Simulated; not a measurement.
# Th2S2O2, PBE: a self-consistent calculation at fixed positions

Program: an electronic-structure code (development build), plane waves with its own PAW datasets. The cell is strained, with displaced atoms. It was generated, and needn't be a real material.

## Input

Lengths are in Å, energies in eV and positions fractional. Keys for the starting density, mixing and convergence are left out.

```yaml
crystal:
  lattice:
    - [4.17422, 0.057158, -0.017714]
    - [0.057158, 4.05734, 0.026857]
    - [-0.030195, 0.045781, 6.717801]
  atoms:
    - { symbol: Th, position: [0.246617, 0.238665, 0.209535] }
    - { symbol: Th, position: [0.747813, 0.747323, 0.800126] }
    - { symbol: S, position: [0.239355, 0.24512, 0.639854] }
    - { symbol: S, position: [0.746275, 0.743559, 0.352345] }
    - { symbol: O, position: [0.743034, 0.247941, 0.998431] }
    - { symbol: O, position: [0.237071, 0.744559, 0.001099] }
kpoints:
  mp_grid: { grid: [4, 5, 3], shift: [0.0, 0.5, 0.5] }
magnetization:
  spin_polarized: false
scf:
  occupations: { method: fermi_dirac }
  lower_state_search: "off"
hamiltonian:
  pseudopotentials: { kind: paw }
  xc: pbe
basis:
  ecutwfc: 420
```

## Result

- Free energy: -29419.2607 eV per cell, -4903.2101 eV per atom (its zero depends on the PAW datasets)
- Energy extrapolated to zero smearing: -29419.2606 eV per cell
- Valence electrons: 48
- k-points at the start of the run: 31
- Spin: not polarised

Electrons near each atom are the smooth valence density's integral over a sphere (radii in Å: Th 1.40, S 1.32, O 0.95). The spheres may overlap, only waves up to 11 Å⁻¹ are summed, and the values aren't ionic charges.

| Atom | Electrons |
|---|---|
| Th 1 | 8.44 |
| Th 2 | 8.44 |
| S 3 | 5.38 |
| S 4 | 5.38 |
| O 5 | 5.69 |
| O 6 | 5.68 |

Long-wave Fourier components of the smooth valence density, as its integral over the cell times exp(-iG·r), in electrons:

| h k l | d, Å | Re | Im |
|---|---|---|---|
| 0 0 1 | 6.717 | 10.2 | -0.29 |
| 1 0 0 | 4.173 | 0.42 | 0.02 |
| 0 1 0 | 4.056 | 0.19 | 0.01 |
| 1 0 -1 | 3.559 | 4.60 | 0.38 |
| 1 0 1 | 3.530 | -4.34 | 0.51 |
| 0 1 1 | 3.493 | -4.21 | 0.20 |
| 0 1 -1 | 3.451 | 4.05 | 0.65 |
| 0 0 2 | 3.359 | 0.33 | 0.44 |
| 1 1 0 | 2.950 | -3.69 | -0.11 |
| 1 -1 0 | 2.869 | 3.15 | -0.48 |
| 1 1 1 | 2.704 | 9.28 | 0.98 |
| 1 1 -1 | 2.697 | 9.52 | 0.72 |
| 1 -1 -1 | 2.653 | -9.05 | -0.27 |
| 1 0 -2 | 2.628 | 7.32 | 0.23 |

This state isn't known to be the ground state.
